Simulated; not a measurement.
# W2Mg2, a composed functional: a self-consistent calculation at fixed positions

Program: an electronic-structure code (development build), plane waves with its own PAW datasets. The cell matches entry 9015083 of the Crystallography Open Database, at 0.973 times its volume per atom.

## Input

Lengths are in Å, energies in eV and positions fractional. Keys for the starting density, mixing and convergence are left out.

```yaml
crystal:
  lattice:
    - [4.63814, 0.0, 0.0]
    - [0.0, 5.609374, 0.0]
    - [0.028087, 0.0, 4.875914]
  atoms:
    - { symbol: W, position: [0.0, 0.182, 0.25] }
    - { symbol: W, position: [0.0, 0.818, 0.75] }
    - { symbol: Mg, position: [0.5, 0.68, 0.25] }
    - { symbol: Mg, position: [0.5, 0.32, 0.75] }
kpoints:
  mp_grid: { grid: [3, 2, 3], shift: [0, 0, 0] }
magnetization:
  spin_polarized: false
scf:
  occupations: { method: fermi_dirac, width: 0.1244 }
hamiltonian:
  pseudopotentials: { kind: paw }
  xc: { exchange: pbesol, correlation: pbesol, exx: { coeff: 0.292 } }
basis:
  ecutwfc: 420
```

## Result

The hybrid ran on the mesh above. Its free energy and density were then corrected to a 4×3×4 mesh, by adding the change that a PBEsol run showed between the two meshes.

- Free energy: -24413.9537 eV per cell, -6103.4884 eV per atom (its zero depends on the PAW datasets)
- Valence electrons: 48
- k-points at the start of the run: 10
- Spin: not polarised

Electrons near each atom are the smooth valence density's integral over a sphere (radii in Å: W 1.40, Mg 1.40). The spheres may overlap, only waves up to 11 Å⁻¹ are summed, and the values aren't ionic charges.

| Atom | Electrons |
|---|---|
| W 1 | 11.68 |
| W 2 | 11.68 |
| Mg 3 | 8.64 |
| Mg 4 | 8.64 |

Long-wave Fourier components of the smooth valence density, as its integral over the cell times exp(-iG·r), in electrons:

| h k l | d, Å | Re | Im |
|---|---|---|---|
| 0 1 0 | 5.609 | 2.13 | 0.00 |
| 1 0 0 | 4.638 | 4.18 | 0.00 |
| 0 1 1 | 3.680 | -1.96 | 0.00 |
| 0 1 -1 | 3.680 | 1.96 | 0.00 |
| 1 1 0 | 3.574 | 13.7 | 0.00 |
| 1 -1 0 | 3.574 | 13.7 | 0.00 |
| 1 1 1 | 2.889 | -24.8 | 0.00 |
| 1 -1 1 | 2.889 | 24.8 | 0.00 |
| 1 1 -1 | 2.877 | 24.7 | 0.00 |
| 1 -1 -1 | 2.877 | -24.7 | 0.00 |
| 0 2 0 | 2.805 | -17.0 | 0.00 |
| 0 0 2 | 2.438 | -23.6 | 0.00 |
| 0 2 1 | 2.431 | -17.9 | 0.00 |
| 0 2 -1 | 2.431 | 17.9 | 0.00 |

This state isn't known to be the ground state.
